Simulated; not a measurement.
# Co4Ti2Sn2, PBE with spin-orbit coupling: a self-consistent calculation at fixed positions

Program: an electronic-structure code (development build), plane waves with its own PAW datasets. The cell is strained, with displaced atoms. It was generated, and needn't be a real material.

## Input

Lengths are in Å, energies in eV and positions fractional. Keys for the starting density, mixing and convergence are left out.

```yaml
crystal:
  lattice:
    - [-3.097929, 0.045942, 3.044873]
    - [3.013865, 0.025826, 2.960809]
    - [-0.020116, 6.064858, 0.071768]
  atoms:
    - { symbol: Co, position: [0.002583, 0.494987, 0.261748] }
    - { symbol: Co, position: [0.495978, 0.018494, 0.773698] }
    - { symbol: Co, position: [0.983917, 0.488291, 0.752793] }
    - { symbol: Co, position: [0.499613, 0.982478, 0.231874] }
    - { symbol: Ti, position: [0.998576, 0.995906, 0.486577] }
    - { symbol: Ti, position: [0.507092, 0.517076, 0.983258] }
    - { symbol: Sn, position: [0.990495, 0.985572, 0.009796] }
    - { symbol: Sn, position: [0.531291, 0.482033, 0.493987] }
kpoints:
  mp_grid: { grid: [4, 4, 3], shift: [0.5, 0.5, 0.5] }
magnetization:
  noncollinear: true
  spin_orbit: true
scf:
  occupations: { method: fermi_dirac }
hamiltonian:
  pseudopotentials: { kind: paw_fr }
  xc: pbe
basis:
  ecutwfc: 420
```

## Result

- Free energy: -37559.9636 eV per cell, -4694.9954 eV per atom (its zero depends on the PAW datasets)
- Energy extrapolated to zero smearing: -37559.8094 eV per cell
- Valence electrons: 120
- k-points at the start of the run: 24
- Spin: spinor wavefunctions, with every site's spin moment under 0.01 μB

Electrons near each atom are the smooth valence density's integral over a sphere (radii in Å: Co 1.39, Ti 1.40, Sn 1.40). The spheres may overlap, only waves up to 11 Å⁻¹ are summed, and the values aren't ionic charges.

| Atom | Electrons |
|---|---|
| Co 1 | 16.99 |
| Co 2 | 16.93 |
| Co 3 | 16.90 |
| Co 4 | 16.97 |
| Ti 5 | 11.05 |
| Ti 6 | 11.16 |
| Sn 7 | 12.75 |
| Sn 8 | 12.65 |

Long-wave Fourier components of the smooth valence density, as the integral over the cell of the density times exp(-iG·r), in electrons:

| h k l | d, Å | Re | Im |
|---|---|---|---|
| 0 0 1 | 6.064 | 3.21 | -1.01 |
| 1 0 0 | 4.342 | 0.11 | 4.03 |
| 0 1 0 | 4.224 | -0.08 | -0.63 |
| 1 0 1 | 3.567 | -3.61 | -2.76 |
| 1 0 -1 | 3.495 | -1.17 | 0.78 |
| 0 1 1 | 3.486 | 10.0 | 0.64 |
| 0 1 -1 | 3.446 | 2.83 | 4.30 |
| 1 -1 0 | 3.055 | -19.9 | -2.63 |
| 0 0 2 | 3.032 | -19.0 | 5.63 |
| 1 1 0 | 3.001 | -19.6 | -3.01 |
| 1 -1 1 | 2.735 | 1.61 | 1.91 |
| 1 -1 -1 | 2.722 | -5.84 | 2.93 |
| 1 1 1 | 2.716 | -2.94 | 0.06 |
| 1 1 -1 | 2.665 | -2.22 | 0.87 |

A later search on this cell and these settings reached a state 25 meV per atom lower, so the state above isn't the ground state.
